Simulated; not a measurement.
# PtSi2P2, r2SCAN: a self-consistent calculation at fixed positions

Program: an electronic-structure code (development build), plane waves with its own PAW datasets. The cell is a known structure type with other elements put in, then strained and with its atoms displaced. It was generated, and needn't be a real material.

## Input

Lengths are in Å, energies in eV and positions fractional. Keys for the starting density, mixing and convergence are left out.

```yaml
crystal:
  lattice:
    - [-0.002276, 4.029331, 0.000137]
    - [4.027491, -0.002276, 0.000802]
    - [2.011667, 2.013366, -4.732097]
  atoms:
    - { symbol: Pt, position: [0.998636, 0.027872, 0.999725] }
    - { symbol: Si, position: [0.395566, 0.41435, 0.212534] }
    - { symbol: Si, position: [0.592021, 0.642808, 0.777276] }
    - { symbol: P, position: [0.759123, 0.249367, 0.487971] }
    - { symbol: P, position: [0.244046, 0.740639, 0.495538] }
kpoints:
  mp_grid: { grid: [5, 5, 4], shift: [0.5, 0.5, 0.0] }
magnetization:
  spin_polarized: false
scf:
  occupations: { method: fermi_dirac }
  lower_state_search: "off"
hamiltonian:
  pseudopotentials: { kind: paw }
  xc: r2scan
basis:
  ecutwfc: 500
```

## Result

- Free energy: -15329.8733 eV per cell, -3065.9747 eV per atom (its zero depends on the PAW datasets)
- Energy extrapolated to zero smearing: -15329.8311 eV per cell
- Valence electrons: 36
- k-points at the start of the run: 51
- Spin: not polarised

Electrons near each atom are the smooth valence density's integral over a sphere (radii in Å: Pt 1.40, Si 1.40, P 1.39). The spheres may overlap, only waves up to 11 Å⁻¹ are summed, and the values aren't ionic charges.

| Atom | Electrons |
|---|---|
| Pt 1 | 16.84 |
| Si 2 | 3.84 |
| Si 3 | 3.81 |
| P 4 | 4.67 |
| P 5 | 4.67 |

Long-wave Fourier components of the smooth valence density, as its integral over the cell times exp(-iG·r), in electrons:

| h k l | d, Å | Re | Im |
|---|---|---|---|
| 0 0 1 | 4.733 | 9.01 | -0.28 |
| 1 0 0 | 3.708 | 10.3 | -0.01 |
| 1 0 1 | 3.707 | 10.3 | -0.06 |
| 0 1 0 | 3.707 | 10.0 | -1.77 |
| 0 1 1 | 3.705 | 10.0 | -1.80 |
| 1 -1 0 | 2.850 | 8.89 | 2.45 |
| 1 1 1 | 2.847 | 8.96 | -2.15 |
| 1 0 -1 | 2.484 | 9.15 | 0.07 |
| 0 1 -1 | 2.484 | 9.32 | -1.69 |
| 1 0 2 | 2.484 | 9.39 | 0.16 |
| 0 1 2 | 2.483 | 9.23 | -1.59 |
| 1 -1 1 | 2.442 | 10.6 | 1.63 |
| 1 -1 -1 | 2.441 | 10.7 | 1.43 |
| 1 1 0 | 2.440 | 10.7 | -1.42 |

This state isn't known to be the ground state.
